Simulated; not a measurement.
# Tb2Sb2, PBE with spin-orbit coupling: a self-consistent calculation at fixed positions

Program: an electronic-structure code (development build), plane waves with its own PAW datasets. The cell matches entry 1537716 of the Crystallography Open Database, at 1.014 times its volume per atom.

## Input

Lengths are in Å, energies in eV and positions fractional. Keys for the starting density, mixing and convergence are left out.

```yaml
crystal:
  lattice:
    - [3.09923872, 3.09923872, 6.19847744]
    - [6.19847744, 3.09923872, 3.09923872]
    - [3.09923872, 6.19847744, 3.09923872]
  atoms:
    - { symbol: Tb, position: [0.25, 0.25, 0.25], spin: 6, spin_axis: [0.40825, 0.8165, 0.40825] }
    - { symbol: Tb, position: [0.75, 0.75, 0.75], spin: -6, spin_axis: [0.40825, 0.8165, 0.40825] }
    - { symbol: Sb, position: [0.0, 0.0, 0.0] }
    - { symbol: Sb, position: [0.5, 0.5, 0.5] }
kpoints:
  mp_grid: { grid: [5, 5, 5], shift: [0.5, 0.5, 0.5] }
magnetization:
  noncollinear: true
  spin_orbit: true
scf:
  occupations: { method: fermi_dirac }
hamiltonian:
  pseudopotentials: { kind: paw_fr }
  xc: pbe
basis:
  ecutwfc: 420
```

## Result

- Free energy: -32888.0305 eV per cell, -8222.0076 eV per atom (its zero depends on the PAW datasets)
- Energy extrapolated to zero smearing: -32887.8419 eV per cell
- Valence electrons: 68
- k-points at the start of the run: 39
- Spin: spinor wavefunctions
- Total spin moment of the cell: about (0.0, 0.0, 0.0) μB

Electrons near each atom are the smooth valence density's integral over a sphere (radii in Å: Tb 1.40, Sb 1.40). The spheres may overlap, only waves up to 11 Å⁻¹ are summed, and the values aren't ionic charges. The spin moments are the program's own, under a smooth weight round each atom that overlaps its neighbours', so an atom can show some of a neighbour's spin and they needn't add up to the total.

| Atom | Electrons | Spin moment (x, y, z), μB |
|---|---|---|
| Tb 1 | 16.71 | 3.20, 3.23, 3.20 |
| Tb 2 | 16.71 | -3.20, -3.23, -3.20 |
| Sb 3 | 13.31 | 0.00, 0.00, 0.00 |
| Sb 4 | 13.31 | 0.00, 0.00, 0.00 |

Long-wave Fourier components of the smooth valence density, as its integral over the cell times exp(-iG·r), in electrons:

| h k l | d, Å | Re | Im |
|---|---|---|---|
| 0 1 1 | 3.579 | -5.51 | 0.00 |
| 1 0 1 | 3.579 | -5.51 | 0.00 |
| 1 1 0 | 3.579 | -5.51 | 0.00 |
| 2 2 2 | 3.579 | -5.52 | 0.00 |
| 2 1 1 | 3.099 | 41.8 | 0.00 |
| 1 1 2 | 3.099 | 41.8 | 0.00 |
| 1 2 1 | 3.099 | 41.8 | 0.00 |
| 1 0 -1 | 2.192 | 30.1 | 0.00 |
| 0 1 -1 | 2.192 | 30.1 | 0.00 |
| 1 -1 0 | 2.192 | 30.1 | 0.00 |
| 3 2 3 | 2.192 | 30.1 | 0.00 |
| 2 3 3 | 2.192 | 30.1 | 0.00 |
| 3 3 2 | 2.192 | 30.1 | 0.00 |
| 2 1 3 | 1.869 | -3.32 | 0.00 |

This state isn't known to be the ground state. An open f shell has many self-consistent states, and a run often ends in a higher one.
